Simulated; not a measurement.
# Au4Gd4RbBH4, PBE: a self-consistent calculation at fixed positions

Program: an electronic-structure code (development build), plane waves with its own PAW datasets. The cell is a stack of two films. It was generated, and needn't be a real material.

## Input

Lengths are in Å, energies in eV and positions fractional. Keys for the starting density, mixing and convergence are left out.

```yaml
crystal:
  lattice:
    - [3.597873, -0.003322, -0.004795]
    - [-0.004088, 4.438594, 0.003655]
    - [-0.019766, 0.012244, 14.891049]
  atoms:
    - { symbol: Au, position: [0.13782, 0.715079, 0.094361] }
    - { symbol: Au, position: [0.125001, 0.224845, 0.280202] }
    - { symbol: Au, position: [0.12655, 0.725867, 0.468884] }
    - { symbol: Au, position: [0.123232, 0.230086, 0.655641] }
    - { symbol: Gd, position: [0.635415, 0.224947, 0.092056] }
    - { symbol: Gd, position: [0.638856, 0.705996, 0.280521] }
    - { symbol: Gd, position: [0.641655, 0.215136, 0.470084] }
    - { symbol: Gd, position: [0.637671, 0.71781, 0.655757] }
    - { symbol: Rb, position: [0.976, 0.921679, 0.907608] }
    - { symbol: B, position: [0.45384, 0.407584, 0.79683] }
    - { symbol: H, position: [0.222089, 0.594768, 0.794423] }
    - { symbol: H, position: [0.702274, 0.601401, 0.796089] }
    - { symbol: H, position: [0.509742, 0.229923, 0.963378] }
    - { symbol: H, position: [0.461259, 0.232701, 0.849254] }
kpoints:
  mp_grid: { grid: [5, 4, 2], shift: [0.5, 0.5, 0.5] }
magnetization:
  spin_polarized: false
scf:
  occupations: { method: fermi_dirac }
  lower_state_search: "off"
hamiltonian:
  pseudopotentials: { kind: paw }
  xc: pbe
basis:
  ecutwfc: 420
```

## Result

- Free energy: -93388.3224 eV per cell, -6670.5945 eV per atom (its zero depends on the PAW datasets)
- Energy extrapolated to zero smearing: -93386.6981 eV per cell
- Valence electrons: 164
- k-points at the start of the run: 20
- Spin: not polarised

Electrons near each atom are the smooth valence density's integral over a sphere (radii in Å: Au 1.40, Gd 1.40, Rb 1.40, B 1.15, H 0.66). The spheres may overlap, only waves up to 11 Å⁻¹ are summed, and the values aren't ionic charges.

| Atom | Electrons |
|---|---|
| Au 1 | 17.98 |
| Au 2 | 17.97 |
| Au 3 | 17.97 |
| Au 4 | 17.96 |
| Gd 5 | 16.04 |
| Gd 6 | 15.98 |
| Gd 7 | 15.97 |
| Gd 8 | 16.01 |
| Rb 9 | 7.58 |
| B 10 | 3.47 |
| H 11 | 0.82 |
| H 12 | 0.80 |
| H 13 | 0.70 |
| H 14 | 0.88 |

Long-wave Fourier components of the smooth valence density, as its integral over the cell times exp(-iG·r), in electrons:

| h k l | d, Å | Re | Im |
|---|---|---|---|
| 0 0 1 | 14.891 | -22.2 | -21.9 |
| 0 0 2 | 7.446 | 0.25 | -26.2 |
| 0 0 3 | 4.964 | 10.6 | -9.79 |
| 0 1 0 | 4.439 | -0.35 | 0.26 |
| 0 1 1 | 4.256 | 3.17 | 2.55 |
| 0 1 -1 | 4.252 | 2.28 | 0.40 |
| 0 1 2 | 3.815 | 4.66 | 8.70 |
| 0 1 -2 | 3.810 | 7.55 | 0.04 |
| 0 0 4 | 3.723 | -1.64 | 0.47 |
| 1 0 0 | 3.598 | 7.71 | -1.83 |
| 1 0 -1 | 3.499 | 0.48 | 0.88 |
| 1 0 1 | 3.495 | -0.99 | -1.15 |
| 0 1 3 | 3.311 | 2.05 | 1.25 |
| 0 1 -3 | 3.306 | -2.53 | -9.67 |

This state isn't known to be the ground state.
